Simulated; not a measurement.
# InSiTe3, a composed functional: a self-consistent calculation at fixed positions

Program: an electronic-structure code (development build), plane waves with its own PAW datasets. The cell is strained, with displaced atoms. It was generated, and needn't be a real material.

## Input

Lengths are in Å, energies in eV and positions fractional. Keys for the starting density, mixing and convergence are left out.

```yaml
crystal:
  lattice:
    - [3.455359, 6.126895, 0.087964]
    - [-3.609362, 6.215809, 0.027371]
    - [0.0611, 0.067147, 6.69135]
  atoms:
    - { symbol: In, position: [0.335562, 0.324031, 0.509317] }
    - { symbol: Si, position: [0.026144, 0.972524, 0.308071] }
    - { symbol: Te, position: [0.033509, 0.653491, 0.224968] }
    - { symbol: Te, position: [0.339802, 0.98212, 0.207224] }
    - { symbol: Te, position: [0.643703, 0.370162, 0.23755] }
kpoints:
  mp_grid: { grid: [2, 2, 2], shift: [0, 0, 0] }
magnetization:
  spin_polarized: false
scf:
  occupations: { method: methfessel_paxton, width: 0.0274 }
hamiltonian:
  pseudopotentials: { kind: paw }
  xc: { exchange: pbesol, correlation: pbesol, exx: { coeff: 0.223 } }
basis:
  ecutwfc: 420
```

## Result

The hybrid ran on the mesh above. Its free energy and density were then corrected to a 3×3×3 mesh, by adding the change that a PBEsol run showed between the two meshes.

- Free energy: -26942.9340 eV per cell, -5388.5868 eV per atom (its zero depends on the PAW datasets)
- Valence electrons: 65
- k-points at the start of the run: 8
- Spin: not polarised

Electrons near each atom are the smooth valence density's integral over a sphere (radii in Å: In 1.40, Si 1.40, Te 1.40). The spheres may overlap, only waves up to 11 Å⁻¹ are summed, and the values aren't ionic charges.

| Atom | Electrons |
|---|---|
| In 1 | 11.30 |
| Si 2 | 3.34 |
| Te 3 | 14.14 |
| Te 4 | 14.13 |
| Te 5 | 13.97 |

Long-wave Fourier components of the smooth valence density, as the integral over the cell of the density times exp(-iG·r), in electrons:

| h k l | d, Å | Re | Im |
|---|---|---|---|
| 0 0 1 | 6.690 | -5.29 | -43.8 |
| 0 1 0 | 6.197 | -5.83 | -6.63 |
| 1 1 0 | 6.169 | -0.70 | 8.41 |
| 1 0 0 | 6.063 | -5.36 | -13.5 |
| 1 1 1 | 4.580 | 2.42 | -14.3 |
| 0 1 -1 | 4.560 | 1.97 | 8.64 |
| 1 0 1 | 4.550 | 1.12 | 5.91 |
| 0 1 1 | 4.533 | 8.53 | 11.2 |
| 1 1 -1 | 4.491 | 4.38 | -4.73 |
| 1 0 -1 | 4.437 | 6.61 | 6.28 |
| 1 2 0 | 3.594 | -7.32 | -25.3 |
| 1 -1 0 | 3.531 | -6.09 | -27.4 |
| 2 1 0 | 3.515 | -3.48 | 28.3 |
| 0 0 2 | 3.345 | -21.5 | -9.92 |

This state isn't known to be the ground state.
